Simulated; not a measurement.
# K3ZnAu2Sb2, PBE: a self-consistent calculation at fixed positions

Program: an electronic-structure code (development build), plane waves with its own PAW datasets. The cell is a crystal's, with a point defect. It was generated, and needn't be a real material.

## Input

Lengths are in Å, energies in eV and positions fractional. Keys for the starting density, mixing and convergence are left out.

```yaml
crystal:
  lattice:
    - [6.200775, 0.000877, -0.000722]
    - [-3.099628, 5.375054, 0.002054]
    - [-3.10097, 1.793655, 7.1825]
  atoms:
    - { symbol: K, position: [0.493846, 0.474125, 0.546525] }
    - { symbol: Zn, position: [0.471458, 0.018968, 0.955549] }
    - { symbol: Au, position: [0.015418, 0.530085, 0.977793] }
    - { symbol: Au, position: [0.530031, 0.498888, 0.061445] }
    - { symbol: Sb, position: [0.215102, 0.77845, 0.713463] }
    - { symbol: Sb, position: [0.733387, 0.227332, 0.243361] }
    - { symbol: K, position: [0.068497, 0.970742, 0.217557] }
    - { symbol: K, position: [0.908351, 0.069678, 0.77187] }
kpoints:
  mp_grid: { grid: [4, 4, 3], shift: [0.0, 0.5, 0.0] }
magnetization:
  spin_polarized: false
scf:
  occupations: { method: fermi_dirac }
  lower_state_search: "off"
hamiltonian:
  pseudopotentials: { kind: paw }
  xc: pbe
basis:
  ecutwfc: 420
```

## Result

- Free energy: -47201.3443 eV per cell, -5900.1680 eV per atom (its zero depends on the PAW datasets)
- Energy extrapolated to zero smearing: -47201.2892 eV per cell
- Valence electrons: 107
- k-points at the start of the run: 24
- Spin: not polarised

Electrons near each atom are the smooth valence density's integral over a sphere (radii in Å: K 1.40, Zn 1.40, Au 1.40, Sb 1.40). The spheres may overlap, only waves up to 11 Å⁻¹ are summed, and the values aren't ionic charges.

| Atom | Electrons |
|---|---|
| K 1 | 7.81 |
| Zn 2 | 11.24 |
| Au 3 | 17.93 |
| Au 4 | 17.98 |
| Sb 5 | 13.30 |
| Sb 6 | 13.39 |
| K 7 | 7.89 |
| K 8 | 7.87 |

Long-wave Fourier components of the smooth valence density, as its integral over the cell times exp(-iG·r), in electrons:

| h k l | d, Å | Re | Im |
|---|---|---|---|
| 0 0 1 | 7.182 | 36.7 | 0.93 |
| 0 1 0 | 5.215 | -11.1 | -1.21 |
| 1 0 0 | 5.213 | -3.40 | 0.44 |
| 1 -1 -1 | 5.212 | -9.18 | 4.29 |
| 0 1 1 | 4.811 | -30.6 | 3.89 |
| 1 0 -1 | 4.807 | -19.2 | -3.74 |
| 1 -1 0 | 4.806 | -17.0 | -10.7 |
| 1 -1 -2 | 3.804 | 10.5 | 12.7 |
| 1 0 1 | 3.804 | 15.6 | 8.25 |
| 0 1 -1 | 3.804 | 6.51 | -4.78 |
| 0 0 2 | 3.591 | 4.77 | -10.1 |
| 0 1 2 | 3.363 | -27.1 | 14.4 |
| 1 0 -2 | 3.361 | -16.1 | -12.0 |
| 1 -1 1 | 3.360 | -14.9 | -12.4 |

This state isn't known to be the ground state.
